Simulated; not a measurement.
# Be2C, LDA: a self-consistent calculation at fixed positions

Program: an electronic-structure code (development build), plane waves with its own PAW datasets. The cell is strained, with displaced atoms. It was generated, and needn't be a real material.

## Input

Lengths are in Å, energies in eV and positions fractional. Keys for the starting density, mixing and convergence are left out.

```yaml
crystal:
  lattice:
    - [0.058585, 2.162416, 2.179122]
    - [2.14597, 0.036005, 2.201702]
    - [2.152583, 2.19161, 0.029392]
  atoms:
    - { symbol: Be, position: [0.234893, 0.272774, 0.254737] }
    - { symbol: Be, position: [0.722092, 0.761566, 0.799638] }
    - { symbol: C, position: [0.906177, 0.034968, 0.016796] }
kpoints:
  mp_grid: { grid: [7, 7, 7], shift: [0.0, 0.0, 0.0] }
magnetization:
  spin_polarized: false
scf:
  occupations: { method: fermi_dirac }
  lower_state_search: "off"
hamiltonian:
  pseudopotentials: { kind: paw }
  xc: lda
basis:
  ecutwfc: 420
```

## Result

- Free energy: -419.9511 eV per cell, -139.9837 eV per atom (its zero depends on the PAW datasets)
- Energy extrapolated to zero smearing: -419.9510 eV per cell
- Valence electrons: 8
- k-points at the start of the run: 172
- Spin: not polarised

Electrons near each atom are the smooth valence density's integral over a sphere (radii in Å: Be 1.31, C 1.06). The spheres may overlap, only waves up to 11 Å⁻¹ are summed, and the values aren't ionic charges.

| Atom | Electrons |
|---|---|
| Be 1 | 3.36 |
| Be 2 | 3.26 |
| C 3 | 4.22 |

Long-wave Fourier components of the smooth valence density, as its integral over the cell times exp(-iG·r), in electrons:

| h k l | d, Å | Re | Im |
|---|---|---|---|
| 1 1 1 | 2.532 | 1.93 | 0.59 |
| 0 0 1 | 2.486 | 2.10 | -0.23 |
| 0 1 0 | 2.475 | 1.90 | -0.44 |
| 1 0 0 | 2.441 | 1.54 | 1.11 |
| 1 1 0 | 2.175 | 1.04 | 0.60 |
| 1 0 1 | 2.158 | 0.95 | 0.80 |
| 0 1 1 | 2.119 | 1.06 | -0.39 |
| 1 2 1 | 1.536 | 0.38 | 0.05 |
| 1 1 2 | 1.536 | 0.41 | 0.11 |
| 2 1 1 | 1.534 | 0.18 | 0.36 |
| 0 1 -1 | 1.530 | 0.41 | -0.06 |
| 1 0 -1 | 1.500 | 0.22 | 0.26 |
| 1 -1 0 | 1.490 | 0.15 | 0.27 |
| 2 2 1 | 1.321 | 0.12 | 0.13 |

This state isn't known to be the ground state.
